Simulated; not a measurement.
# Pd4Sn4Sr4, a composed functional: a self-consistent calculation at fixed positions

Program: an electronic-structure code (development build), plane waves with its own PAW datasets. The cell is a known structure type with other elements put in, then strained and with its atoms displaced. It was generated, and needn't be a real material.

## Input

Lengths are in Å, energies in eV and positions fractional. Keys for the starting density, mixing and convergence are left out.

```yaml
crystal:
  lattice:
    - [7.728423, -0.009711, -0.009451]
    - [-0.005982, 4.770776, -0.002977]
    - [-0.009889, -0.005057, 8.20803]
  atoms:
    - { symbol: Pd, position: [0.290399, 0.210352, 0.401225] }
    - { symbol: Pd, position: [0.22627, 0.744031, 0.914488] }
    - { symbol: Pd, position: [0.762894, 0.292584, 0.124304] }
    - { symbol: Pd, position: [0.69625, 0.734651, 0.589167] }
    - { symbol: Sn, position: [0.183637, 0.240685, 0.079952] }
    - { symbol: Sn, position: [0.325558, 0.810407, 0.557752] }
    - { symbol: Sn, position: [0.667091, 0.265159, 0.40736] }
    - { symbol: Sn, position: [0.824703, 0.750827, 0.920216] }
    - { symbol: Sr, position: [0.011061, 0.273411, 0.653606] }
    - { symbol: Sr, position: [0.482941, 0.713246, 0.161151] }
    - { symbol: Sr, position: [0.53451, 0.266217, 0.833086] }
    - { symbol: Sr, position: [0.994324, 0.693669, 0.294742] }
kpoints:
  mp_grid: { grid: [3, 4, 3], shift: [0.0, 0.5, 0.5] }
magnetization:
  spin_polarized: false
scf:
  occupations: { method: fermi_dirac }
  lower_state_search: "off"
hamiltonian:
  pseudopotentials: { kind: paw }
  xc:
    exchange: { pbe: { weight: 1.0, kappa: 0.995, mu: 0.1348 } }
    correlation: pbe
basis:
  ecutwfc: 420
```

## Result

- Free energy: -65420.5736 eV per cell, -5451.7145 eV per atom (its zero depends on the PAW datasets)
- Energy extrapolated to zero smearing: -65420.4789 eV per cell
- Valence electrons: 168
- k-points at the start of the run: 18
- Spin: not polarised

Electrons near each atom are the smooth valence density's integral over a sphere (radii in Å: Pd 1.40, Sn 1.40, Sr 1.40). The spheres may overlap, only waves up to 11 Å⁻¹ are summed, and the values aren't ionic charges.

| Atom | Electrons |
|---|---|
| Pd 1 | 17.44 |
| Pd 2 | 17.22 |
| Pd 3 | 17.38 |
| Pd 4 | 17.21 |
| Sn 5 | 12.28 |
| Sn 6 | 12.40 |
| Sn 7 | 12.37 |
| Sn 8 | 12.23 |
| Sr 9 | 8.05 |
| Sr 10 | 8.15 |
| Sr 11 | 8.08 |
| Sr 12 | 8.10 |

Long-wave Fourier components of the smooth valence density, as its integral over the cell times exp(-iG·r), in electrons:

| h k l | d, Å | Re | Im |
|---|---|---|---|
| 0 0 1 | 8.208 | -0.14 | -7.69 |
| 1 0 0 | 7.728 | -6.98 | -0.20 |
| 1 0 -1 | 5.634 | 15.2 | -1.08 |
| 1 0 1 | 5.620 | 15.1 | -0.52 |
| 0 1 0 | 4.771 | -4.32 | -0.22 |
| 0 1 -1 | 4.127 | 22.9 | 0.16 |
| 0 1 1 | 4.122 | -36.7 | 6.63 |
| 0 0 2 | 4.104 | 26.7 | -1.28 |
| 1 -1 0 | 4.064 | -3.96 | -13.2 |
| 1 1 0 | 4.055 | -1.57 | -11.9 |
| 2 0 0 | 3.864 | -49.7 | -5.24 |
| 1 -1 -1 | 3.642 | -3.66 | -2.54 |
| 1 -1 1 | 3.642 | -16.2 | 4.33 |
| 1 1 -1 | 3.639 | 17.2 | 10.9 |

This state isn't known to be the ground state.
